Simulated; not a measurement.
# Ge2Lu2Au2, HSE06: a self-consistent calculation at fixed positions

Program: an electronic-structure code (development build), plane waves with its own PAW datasets. The cell is strained, with displaced atoms. It was generated, and needn't be a real material.

## Input

Lengths are in Å, energies in eV and positions fractional. Keys for the starting density, mixing and convergence are left out.

```yaml
crystal:
  lattice:
    - [4.441561, -0.030236, 0.00462]
    - [-2.246966, 3.768744, -0.016545]
    - [0.007507, -0.026712, 7.100029]
  atoms:
    - { symbol: Ge, position: [0.338298, 0.692947, 0.30033] }
    - { symbol: Ge, position: [0.668092, 0.297792, 0.738165] }
    - { symbol: Lu, position: [0.058223, 0.930987, 0.990244] }
    - { symbol: Lu, position: [0.018512, 0.969025, 0.500667] }
    - { symbol: Au, position: [0.332603, 0.669787, 0.722961] }
    - { symbol: Au, position: [0.645387, 0.333448, 0.229135] }
kpoints:
  mp_grid: { grid: [3, 3, 2], shift: [0, 0, 0] }
magnetization:
  spin_polarized: false
scf:
  occupations: { method: fermi_dirac }
hamiltonian:
  pseudopotentials: { kind: paw }
  xc: hse06
basis:
  ecutwfc: 420
```

## Result

The hybrid ran on the mesh above. Its free energy and density were then corrected to a 5×5×3 mesh, by adding the change that a PBE run showed between the two meshes.

- Free energy: -64364.1201 eV per cell, -10727.3534 eV per atom (its zero depends on the PAW datasets)
- Valence electrons: 116
- k-points at the start of the run: 10
- Spin: not polarised

Electrons near each atom are the smooth valence density's integral over a sphere (radii in Å: Ge 1.40, Lu 1.40, Au 1.40). The spheres may overlap, only waves up to 11 Å⁻¹ are summed, and the values aren't ionic charges.

| Atom | Electrons |
|---|---|
| Ge 1 | 13.22 |
| Ge 2 | 13.29 |
| Lu 3 | 22.82 |
| Lu 4 | 22.94 |
| Au 5 | 18.19 |
| Au 6 | 18.11 |

Long-wave Fourier components of the smooth valence density, as the integral over the cell of the density times exp(-iG·r), in electrons:

| h k l | d, Å | Re | Im |
|---|---|---|---|
| 0 0 1 | 7.100 | -5.70 | 1.99 |
| 1 -1 0 | 3.846 | 5.04 | -20.3 |
| 1 0 0 | 3.800 | 10.6 | -10.0 |
| 0 1 0 | 3.753 | 15.6 | 11.7 |
| 0 0 2 | 3.550 | -7.04 | -1.04 |
| 1 -1 1 | 3.389 | -8.33 | -15.0 |
| 1 -1 -1 | 3.373 | 4.85 | -10.9 |
| 1 0 -1 | 3.353 | -3.25 | -1.80 |
| 1 0 1 | 3.347 | 5.10 | 3.63 |
| 0 1 -1 | 3.329 | 3.65 | -3.29 |
| 0 1 1 | 3.308 | -3.35 | 0.20 |
| 1 -1 2 | 2.616 | 41.6 | -12.7 |
| 1 -1 -2 | 2.601 | 48.0 | -15.9 |
| 1 0 -2 | 2.597 | 43.4 | -11.1 |

This state isn't known to be the ground state.
